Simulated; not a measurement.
# TiO, PBE +U: a self-consistent calculation at fixed positions

Program: an electronic-structure code (development build), plane waves with its own PAW datasets. The cell is a known structure type with other elements put in, at an estimated volume. It was generated, and needn't be a real material.

## Input

Lengths are in Å, energies in eV and positions fractional. Keys for the starting density, mixing and convergence are left out.

```yaml
crystal:
  lattice:
    - [0.0, 2.23122672, 2.23122672]
    - [2.23122672, 0.0, 2.23122672]
    - [2.23122672, 2.23122672, 0.0]
  atoms:
    - { symbol: Ti, position: [0.0, 0.0, 0.0], spin: 2.0 }
    - { symbol: O, position: [0.5, 0.5, 0.5] }
kpoints:
  mp_grid: { grid: [7, 7, 7], shift: [0.0, 0.0, 0.0] }
magnetization:
  spin_polarized: true
scf:
  occupations: { method: fermi_dirac }
hamiltonian:
  pseudopotentials: { kind: paw }
  xc: pbe
  hubbard:
    projectors: all-electron-ortho-atomic
    sites: [{ species: Ti, l: d, u_eff: 4.62 }]
basis:
  ecutwfc: 420
```

## Result

- Free energy: -3066.2294 eV per cell, -1533.1147 eV per atom (its zero depends on the PAW datasets)
- Energy extrapolated to zero smearing: -3066.2293 eV per cell
- Valence electrons: 18
- k-points at the start of the run: 172 (the crystal's symmetry wasn't imposed)
- Spin: collinear
- Total spin moment of the cell: about 2.0 μB

Electrons near each atom are the smooth valence density's integral over a sphere (radii in Å: Ti 1.40, O 0.95). The spheres may overlap, only waves up to 11 Å⁻¹ are summed, and the values aren't ionic charges. The spin moments are the program's own, from other spheres that don't overlap.

| Atom | Electrons | Spin moment, μB |
|---|---|---|
| Ti 1 | 11.03 | 1.42 |
| O 2 | 5.77 | 0.05 |

Eigenvalues of the Hubbard occupation matrices (spin up; spin down):

- Ti 1 3d: 0.08 0.12 0.12 0.98 0.98; 0.04 0.04 0.04 0.11 0.11

Long-wave Fourier components of the smooth valence density, as its integral over the cell times exp(-iG·r), in electrons:

| h k l | d, Å | Re | Im |
|---|---|---|---|
| 0 0 1 | 2.576 | 2.44 | 0.00 |
| 0 1 0 | 2.576 | 2.53 | 0.00 |
| 1 0 0 | 2.576 | 2.44 | 0.00 |
| 1 1 1 | 2.576 | 2.44 | 0.00 |
| 0 1 1 | 2.231 | 9.14 | 0.00 |
| 1 0 1 | 2.231 | 9.14 | 0.00 |
| 1 1 0 | 2.231 | 9.14 | 0.00 |
| 0 1 -1 | 1.578 | 5.52 | 0.00 |
| 1 0 -1 | 1.578 | 5.27 | 0.00 |
| 1 1 2 | 1.578 | 5.27 | 0.00 |
| 1 2 1 | 1.578 | 5.52 | 0.00 |
| 1 -1 0 | 1.578 | 5.52 | 0.00 |
| 2 1 1 | 1.578 | 5.27 | 0.00 |
| 0 1 2 | 1.345 | 0.83 | 0.00 |

This state isn't known to be the ground state.
